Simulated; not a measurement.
# Ti2Ga6, PBE: a self-consistent calculation at fixed positions

Program: an electronic-structure code (development build), plane waves with its own PAW datasets. The cell is strained, with displaced atoms. It was generated, and needn't be a real material.

## Input

Lengths are in Å, energies in eV and positions fractional. Keys for the starting density, mixing and convergence are left out.

```yaml
crystal:
  lattice:
    - [-1.976965, 5.684752, 4.579552]
    - [3.696298, 0.050977, -0.178112]
    - [2.07892, 1.818349, -4.435672]
  atoms:
    - { symbol: Ti, position: [0.999406, 0.986158, 0.996469] }
    - { symbol: Ti, position: [0.486285, 0.026129, 0.491454] }
    - { symbol: Ga, position: [0.246621, 0.503605, 0.240866] }
    - { symbol: Ga, position: [0.737516, 0.488127, 0.739403] }
    - { symbol: Ga, position: [0.358287, 0.252298, 0.871852] }
    - { symbol: Ga, position: [0.866842, 0.220801, 0.3878] }
    - { symbol: Ga, position: [0.122931, 0.746205, 0.617326] }
    - { symbol: Ga, position: [0.64643, 0.759183, 0.132338] }
kpoints:
  mp_grid: { grid: [3, 6, 4], shift: [0.0, 0.0, 0.5] }
magnetization:
  spin_polarized: false
scf:
  occupations: { method: fermi_dirac }
  lower_state_search: "off"
hamiltonian:
  pseudopotentials: { kind: paw }
  xc: pbe
basis:
  ecutwfc: 420
```

## Result

- Free energy: -27699.5920 eV per cell, -3462.4490 eV per atom (its zero depends on the PAW datasets)
- Energy extrapolated to zero smearing: -27699.5393 eV per cell
- Valence electrons: 102
- k-points at the start of the run: 36
- Spin: not polarised

Electrons near each atom are the smooth valence density's integral over a sphere (radii in Å: Ti 1.40, Ga 1.40). The spheres may overlap, only waves up to 11 Å⁻¹ are summed, and the values aren't ionic charges.

| Atom | Electrons |
|---|---|
| Ti 1 | 11.04 |
| Ti 2 | 11.04 |
| Ga 3 | 12.32 |
| Ga 4 | 12.28 |
| Ga 5 | 12.24 |
| Ga 6 | 12.35 |
| Ga 7 | 12.32 |
| Ga 8 | 12.26 |

Long-wave Fourier components of the smooth valence density, as its integral over the cell times exp(-iG·r), in electrons:

| h k l | d, Å | Re | Im |
|---|---|---|---|
| 1 0 0 | 6.991 | 1.17 | -0.18 |
| 0 0 1 | 4.510 | -1.55 | -0.24 |
| 1 0 -1 | 4.365 | -2.74 | -1.13 |
| 1 -1 -1 | 3.516 | -2.03 | 1.55 |
| 2 0 0 | 3.495 | -8.65 | -0.39 |
| 1 0 1 | 3.395 | -1.19 | -0.92 |
| 0 1 1 | 3.328 | 1.57 | -0.05 |
| 0 1 0 | 3.283 | -1.63 | -0.97 |
| 2 0 -1 | 3.215 | -2.49 | -2.21 |
| 1 -1 0 | 3.153 | 1.93 | -1.37 |
| 2 -1 -1 | 2.982 | -1.52 | -3.43 |
| 1 1 0 | 2.818 | 0.79 | 3.85 |
| 1 1 1 | 2.667 | -3.63 | 1.95 |
| 2 -1 0 | 2.588 | -3.92 | 3.40 |

This state isn't known to be the ground state.
